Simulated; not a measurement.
# Ba2Ge2Ag4Se8, LDA: a self-consistent calculation at fixed positions

Program: an electronic-structure code (development build), plane waves with its own PAW datasets. The cell is a slab in vacuum. It was generated, and needn't be a real material.

## Input

Lengths are in Å, energies in eV and positions fractional. Keys for the starting density, mixing and convergence are left out.

```yaml
crystal:
  lattice:
    - [6.510619, 0.0, 0.0]
    - [-2.31516, -6.255947, 0.0]
    - [0.0, 0.0, 28.46505731]
  atoms:
    - { symbol: Ba, position: [0.735327, 0.242658, 0.4357787] }
    - { symbol: Ba, position: [0.286017, 0.55141, 0.64367307] }
    - { symbol: Ge, position: [0.401127, 0.555637, 0.34028676] }
    - { symbol: Ge, position: [0.975105, 0.908496, 0.53942472] }
    - { symbol: Ag, position: [0.358371, 0.611568, 0.47695678] }
    - { symbol: Ag, position: [0.887992, 0.017942, 0.66949674] }
    - { symbol: Ag, position: [0.095385, 0.883665, 0.39717758] }
    - { symbol: Ag, position: [0.655215, 0.26186, 0.59685919] }
    - { symbol: Se, position: [0.443925, 0.937213, 0.35767217] }
    - { symbol: Se, position: [0.017529, 0.305338, 0.53900539] }
    - { symbol: Se, position: [0.746268, 0.757479, 0.45714655] }
    - { symbol: Se, position: [0.372773, 0.168396, 0.65809309] }
    - { symbol: Se, position: [0.245848, 0.33391, 0.39957152] }
    - { symbol: Se, position: [0.775744, 0.66958, 0.61038264] }
    - { symbol: Se, position: [0.776496, 0.592309, 0.33050327] }
    - { symbol: Se, position: [0.424365, 0.946754, 0.53315182] }
kpoints:
  mp_grid: { grid: [3, 3, 1], shift: [0.5, 0.5, 0.0] }
magnetization:
  spin_polarized: false
scf:
  occupations: { method: fermi_dirac }
hamiltonian:
  pseudopotentials: { kind: paw }
  xc: lda
basis:
  ecutwfc: 420
```

## Result

- Free energy: -92892.3149 eV per cell, -5805.7697 eV per atom (its zero depends on the PAW datasets)
- Energy extrapolated to zero smearing: -92892.1940 eV per cell
- Valence electrons: 252
- k-points at the start of the run: 5
- Spin: not polarised

Electrons near each atom are the smooth valence density's integral over a sphere (radii in Å: Ba 1.40, Ge 1.40, Ag 1.40, Se 1.40). The spheres may overlap, only waves up to 11 Å⁻¹ are summed, and the values aren't ionic charges.

| Atom | Electrons |
|---|---|
| Ba 1 | 7.32 |
| Ba 2 | 7.35 |
| Ge 3 | 12.95 |
| Ge 4 | 12.55 |
| Ag 5 | 17.99 |
| Ag 6 | 17.83 |
| Ag 7 | 17.99 |
| Ag 8 | 18.03 |
| Se 9 | 14.97 |
| Se 10 | 14.88 |
| Se 11 | 14.97 |
| Se 12 | 15.01 |
| Se 13 | 15.07 |
| Se 14 | 14.95 |
| Se 15 | 14.83 |
| Se 16 | 14.81 |

Long-wave Fourier components of the smooth valence density, as its integral over the cell times exp(-iG·r), in electrons:

| h k l | d, Å | Re | Im |
|---|---|---|---|
| 0 0 1 | 28.465 | -192 | -0.61 |
| 0 0 2 | 14.232 | 61.3 | 1.55 |
| 0 0 3 | 9.488 | 43.1 | -1.47 |
| 0 0 4 | 7.116 | -60.4 | -1.55 |
| 0 1 0 | 6.256 | 11.2 | 16.0 |
| 0 1 1 | 6.110 | 21.0 | 8.54 |
| 0 1 -1 | 6.110 | -38.4 | -36.7 |
| 1 0 0 | 6.106 | -10.9 | 2.12 |
| 1 0 1 | 5.970 | -12.4 | 11.8 |
| 1 0 -1 | 5.970 | 24.0 | -11.2 |
| 0 1 2 | 5.727 | -32.4 | -9.40 |
| 0 1 -2 | 5.727 | 38.9 | 30.2 |
| 0 0 5 | 5.693 | 12.1 | 7.33 |
| 1 0 2 | 5.611 | 36.0 | -15.1 |

This state isn't known to be the ground state.
